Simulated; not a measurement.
# Au5Sr, HSE06: a self-consistent calculation at fixed positions

Program: an electronic-structure code (development build), plane waves with its own PAW datasets. The cell is a known structure type with other elements put in, at an estimated volume. It was generated, and needn't be a real material.

## Input

Lengths are in Å, energies in eV and positions fractional. Keys for the starting density, mixing and convergence are left out.

```yaml
crystal:
  lattice:
    - [2.832823, 4.906589, 0.0]
    - [-2.832823, 4.906589, 0.0]
    - [0.0, 0.0, 4.622612]
  atoms:
    - { symbol: Au, position: [0.3333, 0.3334, 0.0] }
    - { symbol: Au, position: [0.6666, 0.6667, 0.0] }
    - { symbol: Au, position: [0.5, 0.5, 0.5] }
    - { symbol: Au, position: [0.5, 0.0, 0.5] }
    - { symbol: Au, position: [0.0, 0.5, 0.5] }
    - { symbol: Sr, position: [0.0, 0.0, 0.0] }
kpoints:
  mp_grid: { grid: [2, 2, 3], shift: [0, 0, 0] }
magnetization:
  spin_polarized: false
scf:
  occupations: { method: fermi_dirac }
hamiltonian:
  pseudopotentials: { kind: paw }
  xc: hse06
basis:
  ecutwfc: 420
```

## Result

The hybrid ran on the mesh above. Its free energy and density were then corrected to a 4×4×4 mesh, by adding the change that a PBE run showed between the two meshes.

- Free energy: -69310.5286 eV per cell, -11551.7548 eV per atom (its zero depends on the PAW datasets)
- Valence electrons: 105
- k-points at the start of the run: 6
- Spin: not polarised

Electrons near each atom are the smooth valence density's integral over a sphere (radii in Å: Au 1.40, Sr 1.40). The spheres may overlap, only waves up to 11 Å⁻¹ are summed, and the values aren't ionic charges.

| Atom | Electrons |
|---|---|
| Au 1 | 17.90 |
| Au 2 | 17.90 |
| Au 3 | 17.88 |
| Au 4 | 17.89 |
| Au 5 | 17.89 |
| Sr 6 | 7.97 |

Long-wave Fourier components of the smooth valence density, as its integral over the cell times exp(-iG·r), in electrons:

| h k l | d, Å | Re | Im |
|---|---|---|---|
| 0 1 0 | 4.907 | -24.5 | 0.00 |
| 1 0 0 | 4.907 | -24.5 | 0.00 |
| 1 1 0 | 4.907 | -24.5 | 0.00 |
| 0 0 1 | 4.623 | -8.52 | 0.00 |
| 0 1 1 | 3.365 | 5.19 | 0.00 |
| 0 1 -1 | 3.365 | 5.19 | 0.00 |
| 1 0 1 | 3.365 | 5.19 | 0.00 |
| 1 0 -1 | 3.365 | 5.19 | 0.00 |
| 1 1 1 | 3.365 | 5.20 | 0.00 |
| 1 1 -1 | 3.365 | 5.20 | 0.00 |
| 1 -1 0 | 2.833 | 15.3 | 0.01 |
| 1 2 0 | 2.833 | 15.3 | -0.01 |
| 2 1 0 | 2.833 | 15.3 | 0.01 |
| 0 2 0 | 2.453 | 22.4 | 0.01 |

This state isn't known to be the ground state.
